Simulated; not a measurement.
# Li4Cu4O8, r2SCAN: a self-consistent calculation at fixed positions

Program: an electronic-structure code (development build), plane waves with its own PAW datasets. The cell is a known structure type with other elements put in, at an estimated volume. It was generated, and needn't be a real material.

## Input

Lengths are in Å, energies in eV and positions fractional. Keys for the starting density, mixing and convergence are left out.

```yaml
crystal:
  lattice:
    - [5.175851, 0.0, 0.0]
    - [0.0, 5.175851, 0.0]
    - [0.0, 0.0, 6.321182]
  atoms:
    - { symbol: Li, position: [0.8161, 0.8161, 0.0] }
    - { symbol: Li, position: [0.6839, 0.3161, 0.25] }
    - { symbol: Li, position: [0.1839, 0.1839, 0.5] }
    - { symbol: Li, position: [0.3161, 0.6839, 0.75] }
    - { symbol: Cu, position: [0.1748, 0.1748, 0.0] }
    - { symbol: Cu, position: [0.3252, 0.6748, 0.25] }
    - { symbol: Cu, position: [0.8252, 0.8252, 0.5] }
    - { symbol: Cu, position: [0.6748, 0.3252, 0.75] }
    - { symbol: O, position: [0.3403, 0.287, 0.7762] }
    - { symbol: O, position: [0.213, 0.8403, 0.0262] }
    - { symbol: O, position: [0.6597, 0.713, 0.2762] }
    - { symbol: O, position: [0.787, 0.1597, 0.5262] }
    - { symbol: O, position: [0.8403, 0.213, 0.9738] }
    - { symbol: O, position: [0.713, 0.6597, 0.7238] }
    - { symbol: O, position: [0.1597, 0.787, 0.4738] }
    - { symbol: O, position: [0.287, 0.3403, 0.2238] }
kpoints:
  mp_grid: { grid: [4, 4, 3], shift: [0.0, 0.0, 0.5] }
magnetization:
  spin_polarized: false
scf:
  occupations: { method: fermi_dirac }
  lower_state_search: "off"
hamiltonian:
  pseudopotentials: { kind: paw }
  xc: r2scan
basis:
  ecutwfc: 500
```

## Result

- Free energy: -31887.9654 eV per cell, -1992.9978 eV per atom (its zero depends on the PAW datasets)
- Energy extrapolated to zero smearing: -31887.8285 eV per cell
- Valence electrons: 136
- k-points at the start of the run: 12
- Spin: not polarised

Electrons near each atom are the smooth valence density's integral over a sphere (radii in Å: Li 1.40, Cu 1.40, O 0.95). The spheres may overlap, only waves up to 11 Å⁻¹ are summed, and the values aren't ionic charges.

| Atom | Electrons |
|---|---|
| Li 1 | 3.34 |
| Li 2 | 3.34 |
| Li 3 | 3.34 |
| Li 4 | 3.34 |
| Cu 5 | 20.62 |
| Cu 6 | 20.62 |
| Cu 7 | 20.62 |
| Cu 8 | 20.62 |
| O 9 | 5.77 |
| O 10 | 5.77 |
| O 11 | 5.77 |
| O 12 | 5.77 |
| O 13 | 5.77 |
| O 14 | 5.77 |
| O 15 | 5.77 |
| O 16 | 5.77 |

Long-wave Fourier components of the smooth valence density, as its integral over the cell times exp(-iG·r), in electrons:

| h k l | d, Å | Re | Im |
|---|---|---|---|
| 0 1 1 | 4.005 | 28.8 | -28.8 |
| 0 1 -1 | 4.005 | -28.8 | -28.8 |
| 1 0 1 | 4.005 | -28.8 | -28.8 |
| 1 0 -1 | 4.005 | 28.8 | -28.8 |
| 1 1 0 | 3.660 | 19.1 | 0.00 |
| 1 -1 0 | 3.660 | 19.1 | 0.00 |
| 1 1 1 | 3.167 | 0.00 | -24.8 |
| 1 1 -1 | 3.167 | 0.00 | -24.8 |
| 1 -1 1 | 3.167 | 24.8 | 0.00 |
| 1 -1 -1 | 3.167 | -24.8 | 0.00 |
| 0 1 2 | 2.697 | 39.9 | 0.00 |
| 0 1 -2 | 2.697 | 39.9 | 0.00 |
| 1 0 2 | 2.697 | 39.9 | 0.00 |
| 1 0 -2 | 2.697 | 39.9 | 0.00 |

This state isn't known to be the ground state.
